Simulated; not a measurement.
# Ba2YMoO6, r2SCAN: a self-consistent calculation at fixed positions

Program: an electronic-structure code (development build), plane waves with its own PAW datasets. The cell is a known structure type with other elements put in, then strained and with its atoms displaced. It was generated, and needn't be a real material.

## Input

Lengths are in Å, energies in eV and positions fractional. Keys for the starting density, mixing and convergence are left out.

```yaml
crystal:
  lattice:
    - [0.140979, 4.125272, 4.027157]
    - [4.195757, 0.050425, 4.117711]
    - [4.231092, 4.251162, 0.01509]
  atoms:
    - { symbol: Ba, position: [0.236328, 0.236234, 0.274378] }
    - { symbol: Ba, position: [0.746351, 0.775731, 0.737395] }
    - { symbol: "Y", position: [0.038857, 0.013074, 0.002037] }
    - { symbol: Mo, position: [0.494738, 0.49725, 0.472118] }
    - { symbol: O, position: [0.758968, 0.273764, 0.258212] }
    - { symbol: O, position: [0.270243, 0.730176, 0.243352] }
    - { symbol: O, position: [0.280672, 0.74229, 0.723441] }
    - { symbol: O, position: [0.739186, 0.261777, 0.715694] }
    - { symbol: O, position: [0.260852, 0.282586, 0.778591] }
    - { symbol: O, position: [0.745117, 0.727363, 0.285727] }
kpoints:
  mp_grid: { grid: [4, 4, 4], shift: [0.5, 0.0, 0.5] }
magnetization:
  spin_polarized: false
scf:
  occupations: { method: fermi_dirac, width: 0.0272 }
  lower_state_search: "off"
hamiltonian:
  pseudopotentials: { kind: paw }
  xc: r2scan
basis:
  ecutwfc: 500
```

## Result

- Free energy: -24180.3184 eV per cell, -2418.0318 eV per atom (its zero depends on the PAW datasets)
- Energy extrapolated to zero smearing: -24180.3143 eV per cell
- Valence electrons: 81
- k-points at the start of the run: 32
- Spin: not polarised

Electrons near each atom are the smooth valence density's integral over a sphere (radii in Å: Ba 1.40, Y 1.40, Mo 1.40, O 0.95). The spheres may overlap, only waves up to 11 Å⁻¹ are summed, and the values aren't ionic charges.

| Atom | Electrons |
|---|---|
| Ba 1 | 7.41 |
| Ba 2 | 7.40 |
| Y 3 | 9.50 |
| Mo 4 | 13.75 |
| O 5 | 5.87 |
| O 6 | 5.88 |
| O 7 | 5.71 |
| O 8 | 5.71 |
| O 9 | 5.86 |
| O 10 | 5.72 |

Long-wave Fourier components of the smooth valence density, as the integral over the cell of the density times exp(-iG·r), in electrons:

| h k l | d, Å | Re | Im |
|---|---|---|---|
| 1 1 1 | 4.838 | -7.97 | -4.04 |
| 0 0 1 | 4.814 | -6.38 | -1.88 |
| 0 1 0 | 4.763 | -5.23 | -0.73 |
| 1 0 0 | 4.624 | -4.83 | -1.98 |
| 1 0 1 | 4.160 | 16.0 | -4.07 |
| 0 1 1 | 4.139 | 16.1 | 1.13 |
| 1 1 0 | 4.063 | 16.4 | -3.32 |
| 1 1 2 | 2.999 | 9.24 | -4.97 |
| 1 2 1 | 2.938 | 10.6 | 4.45 |
| 0 1 -1 | 2.935 | 10.2 | -3.10 |
| 2 1 1 | 2.879 | 9.10 | -1.40 |
| 1 -1 0 | 2.873 | 9.74 | 1.10 |
| 1 0 -1 | 2.862 | 9.70 | -3.08 |
| 1 0 2 | 2.539 | 0.28 | -3.04 |

This state isn't known to be the ground state.
